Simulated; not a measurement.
# O6Cr2, a composed functional: a self-consistent calculation at fixed positions

Program: an electronic-structure code (development build), plane waves with its own PAW datasets. The cell is strained, with displaced atoms. It was generated, and needn't be a real material.

## Input

Lengths are in Å, energies in eV and positions fractional. Keys for the starting density, mixing and convergence are left out.

```yaml
crystal:
  lattice:
    - [2.38017118, 4.31437452, -0.02729892]
    - [2.33316093, -4.28806482, 0.07843604]
    - [-0.06132397, 0.07096364, -5.56979319]
  atoms:
    - { symbol: O, position: [0.13511671, 0.45254607, 0.75943653] }
    - { symbol: O, position: [0.45361844, 0.14135802, 0.24542385] }
    - { symbol: Cr, position: [0.90223094, 0.09675555, 0.74970009] }
    - { symbol: Cr, position: [0.08298164, 0.88867412, 0.2614614] }
    - { symbol: O, position: [0.87958567, 0.89434659, 0.00729156] }
    - { symbol: O, position: [0.88516301, 0.89467339, 0.50294794] }
    - { symbol: O, position: [0.64910215, 0.20742937, 0.76639488] }
    - { symbol: O, position: [0.20976512, 0.66452119, 0.23110369] }
kpoints:
  mp_grid: { grid: [3, 3, 2], shift: [0, 0, 0] }
magnetization:
  spin_polarized: false
scf:
  occupations: { method: fermi_dirac }
hamiltonian:
  pseudopotentials: { kind: paw }
  xc:
    exchange: pbe
    correlation: pbe
    exx: { coeff: 0.395, omega: 0.321 }
basis:
  ecutwfc: 420
```

## Result

The hybrid ran on the mesh above. Its free energy and density were then corrected to a 4×5×3 mesh, by adding the change that a PBE run showed between the two meshes.

- Free energy: -10143.9621 eV per cell, -1267.9953 eV per atom (its zero depends on the PAW datasets)
- Valence electrons: 64
- k-points at the start of the run: 10
- Spin: not polarised

Electrons near each atom are the smooth valence density's integral over a sphere (radii in Å: O 0.95, Cr 1.40). The spheres may overlap, only waves up to 11 Å⁻¹ are summed, and the values aren't ionic charges.

| Atom | Electrons |
|---|---|
| O 1 | 5.88 |
| O 2 | 5.73 |
| Cr 3 | 17.38 |
| Cr 4 | 17.16 |
| O 5 | 5.81 |
| O 6 | 5.98 |
| O 7 | 5.68 |
| O 8 | 5.79 |

Long-wave Fourier components of the smooth valence density, as its integral over the cell times exp(-iG·r), in electrons:

| h k l | d, Å | Re | Im |
|---|---|---|---|
| 0 0 1 | 5.567 | 0.89 | -0.11 |
| 1 -1 0 | 4.300 | 3.87 | 0.31 |
| 1 0 0 | 4.153 | 22.4 | 1.68 |
| 0 1 0 | 4.113 | 22.2 | 1.05 |
| 1 -1 1 | 3.445 | -25.6 | 0.72 |
| 1 -1 -1 | 3.362 | 22.4 | 1.09 |
| 0 1 -1 | 3.359 | -19.0 | 2.80 |
| 1 0 -1 | 3.340 | 15.7 | -3.04 |
| 1 0 1 | 3.317 | -17.2 | 3.18 |
| 0 1 1 | 3.260 | 17.0 | -3.92 |
| 0 0 2 | 2.784 | -25.2 | 0.78 |
| 2 -1 0 | 2.462 | 6.91 | 14.3 |
| 1 -2 0 | 2.437 | 6.80 | -12.1 |
| 1 -1 2 | 2.364 | 13.0 | 0.76 |

This state isn't known to be the ground state.
